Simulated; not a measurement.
# In2Co3S2, PBE +U with spin-orbit coupling: a self-consistent calculation at fixed positions

Program: an electronic-structure code (development build), plane waves with its own PAW datasets. The cell is strained, with displaced atoms. It was generated, and needn't be a real material.

## Input

Lengths are in Å, energies in eV and positions fractional. Keys for the starting density, mixing and convergence are left out.

```yaml
crystal:
  lattice:
    - [2.401997, -1.615117, -4.288408]
    - [-0.068637, 2.994325, -4.312525]
    - [2.683783, 1.511007, 4.302329]
  atoms:
    - { symbol: In, position: [0.981012, 0.01116, 0.013415] }
    - { symbol: Co, position: [0.489701, 0.007231, 0.506592], spin: 3, spin_axis: [0.50722, 0.28557, 0.81312] }
    - { symbol: Co, position: [0.012521, 0.506276, 0.538743], spin: -3, spin_axis: [0.50722, 0.28557, 0.81312] }
    - { symbol: Co, position: [0.004953, 0.00982, 0.485665], spin: 3, spin_axis: [0.50722, 0.28557, 0.81312] }
    - { symbol: S, position: [0.260292, 0.284254, 0.849994] }
    - { symbol: S, position: [0.71314, 0.697146, 0.160911] }
    - { symbol: In, position: [0.464812, 0.482959, 0.46375] }
kpoints:
  mp_grid: { grid: [4, 4, 4], shift: [0.0, 0.0, 0.5] }
magnetization:
  noncollinear: true
  spin_orbit: true
scf:
  occupations: { method: gaussian, width: 0.0187 }
hamiltonian:
  pseudopotentials: { kind: paw_fr }
  xc: pbe
  hubbard:
    sites: [{ species: Co, l: d, u_eff: 2.36 }]
    projectors: all-electron-ortho-atomic
total_charge: -2
basis:
  ecutwfc: 420
```

## Result

- Free energy: -28348.6356 eV per cell, -4049.8051 eV per atom (its zero depends on the PAW datasets)
- Energy extrapolated to zero smearing: -28348.6355 eV per cell
- Valence electrons: 91
- k-points at the start of the run: 64
- Spin: spinor wavefunctions
- Total spin moment of the cell: about (-0.9, -0.4, -0.3) μB

Electrons near each atom are the smooth valence density's integral over a sphere (radii in Å: In 1.40, Co 1.39, S 1.32). The spheres may overlap, only waves up to 11 Å⁻¹ are summed, and the values aren't ionic charges. The spin moments are the program's own, under a smooth weight round each atom that overlaps its neighbours', so an atom can show some of a neighbour's spin and they needn't add up to the total.

| Atom | Electrons | Spin moment (x, y, z), μB |
|---|---|---|
| In 1 | 11.89 | 0.02, 0.01, 0.01 |
| Co 2 | 17.62 | -0.38, -0.18, -0.14 |
| Co 3 | 17.83 | -0.33, -0.13, -0.12 |
| Co 4 | 17.83 | -0.30, -0.13, -0.09 |
| S 5 | 6.27 | -0.02, -0.01, -0.01 |
| S 6 | 5.85 | -0.01, -0.01, -0.01 |
| In 7 | 11.90 | 0.02, 0.01, 0.01 |

Eigenvalues of the Hubbard occupation matrices (spin and orbital together):

- Co 2 3d: 0.54 0.67 0.70 0.84 0.86 0.89 0.91 0.93 0.94 0.95
- Co 3 3d: 0.57 0.67 0.69 0.85 0.87 0.89 0.91 0.93 0.93 0.94
- Co 4 3d: 0.58 0.67 0.69 0.85 0.87 0.89 0.90 0.92 0.93 0.94

Long-wave Fourier components of the smooth valence density, as its integral over the cell times exp(-iG·r), in electrons:

| h k l | d, Å | Re | Im |
|---|---|---|---|
| 1 1 -1 | 4.301 | 13.4 | 5.47 |
| 0 1 0 | 4.288 | 12.5 | -2.80 |
| 0 0 1 | 4.229 | -38.6 | -0.31 |
| 1 0 0 | 4.178 | 13.5 | -3.58 |
| 1 0 -1 | 3.735 | -2.39 | 1.91 |
| 0 1 -1 | 3.702 | -2.94 | 3.51 |
| 1 1 0 | 3.604 | -2.85 | 2.44 |
| 1 1 -2 | 2.645 | 4.58 | -7.49 |
| 1 2 -1 | 2.624 | 5.56 | 4.79 |
| 1 -1 0 | 2.614 | 5.31 | 1.62 |
| 0 1 1 | 2.603 | 3.06 | -1.36 |
| 2 1 -1 | 2.584 | 4.93 | 6.31 |
| 1 0 1 | 2.542 | 3.93 | 6.44 |
| 1 2 -2 | 2.255 | 10.8 | 0.65 |

This state isn't known to be the ground state.
